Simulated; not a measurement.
# O10Mo2V2, r2SCAN: a self-consistent calculation at fixed positions

Program: an electronic-structure code (development build), plane waves with its own PAW datasets. The cell matches entry 1535988 of the Crystallography Open Database, at 0.961 times its volume per atom.

## Input

Lengths are in Å, energies in eV and positions fractional. Keys for the starting density, mixing and convergence are left out.

```yaml
crystal:
  lattice:
    - [6.52100352, 0.0, 0.0]
    - [0.0, 6.52100352, 0.0]
    - [0.0, 0.0, 4.20858253]
  atoms:
    - { symbol: O, position: [0.25, 0.25, 0.2327] }
    - { symbol: O, position: [0.75, 0.75, 0.7673] }
    - { symbol: O, position: [0.7034, 0.4623, 0.2597] }
    - { symbol: O, position: [0.0377, 0.7034, 0.2597] }
    - { symbol: O, position: [0.7966, 0.0377, 0.2597] }
    - { symbol: O, position: [0.4623, 0.7966, 0.2597] }
    - { symbol: O, position: [0.2966, 0.5377, 0.7403] }
    - { symbol: O, position: [0.9623, 0.2966, 0.7403] }
    - { symbol: O, position: [0.2034, 0.9623, 0.7403] }
    - { symbol: O, position: [0.5377, 0.2034, 0.7403] }
    - { symbol: Mo, position: [0.25, 0.75, 0.5] }
    - { symbol: Mo, position: [0.75, 0.25, 0.5] }
    - { symbol: V, position: [0.25, 0.25, 0.8395] }
    - { symbol: V, position: [0.75, 0.75, 0.1605] }
kpoints:
  mp_grid: { grid: [3, 3, 4], shift: [0.5, 0.5, 0.0] }
magnetization:
  spin_polarized: false
scf:
  occupations: { method: gaussian, width: 0.0427 }
  lower_state_search: "off"
hamiltonian:
  pseudopotentials: { kind: paw }
  xc: r2scan
basis:
  ecutwfc: 500
```

## Result

- Free energy: -21460.5435 eV per cell, -1532.8960 eV per atom (its zero depends on the PAW datasets)
- Energy extrapolated to zero smearing: -21460.5352 eV per cell
- Valence electrons: 114
- k-points at the start of the run: 9
- Spin: not polarised

Electrons near each atom are the smooth valence density's integral over a sphere (radii in Å: O 0.95, Mo 1.40, V 1.40). The spheres may overlap, only waves up to 11 Å⁻¹ are summed, and the values aren't ionic charges.

| Atom | Electrons |
|---|---|
| O 1 | 5.67 |
| O 2 | 5.67 |
| O 3 | 5.84 |
| O 4 | 5.84 |
| O 5 | 5.84 |
| O 6 | 5.84 |
| O 7 | 5.84 |
| O 8 | 5.84 |
| O 9 | 5.84 |
| O 10 | 5.84 |
| Mo 11 | 14.67 |
| Mo 12 | 14.67 |
| V 13 | 13.52 |
| V 14 | 13.52 |

Long-wave Fourier components of the smooth valence density, as its integral over the cell times exp(-iG·r), in electrons:

| h k l | d, Å | Re | Im |
|---|---|---|---|
| 1 1 0 | 4.611 | -1.02 | 0.00 |
| 1 -1 0 | 4.611 | 1.02 | 0.00 |
| 0 0 1 | 4.209 | -10.2 | 0.00 |
| 0 1 1 | 3.536 | 19.6 | 0.00 |
| 0 1 -1 | 3.536 | -19.6 | 0.00 |
| 1 0 1 | 3.536 | 19.6 | 0.00 |
| 1 0 -1 | 3.536 | -19.6 | 0.00 |
| 0 2 0 | 3.260 | -41.5 | 0.00 |
| 2 0 0 | 3.260 | -41.5 | 0.00 |
| 1 1 1 | 3.108 | -26.0 | 0.00 |
| 1 1 -1 | 3.108 | -26.0 | 0.00 |
| 1 -1 1 | 3.108 | 26.0 | 0.00 |
| 1 -1 -1 | 3.108 | 26.0 | 0.00 |
| 0 2 1 | 2.578 | 3.89 | 0.00 |

This state isn't known to be the ground state.
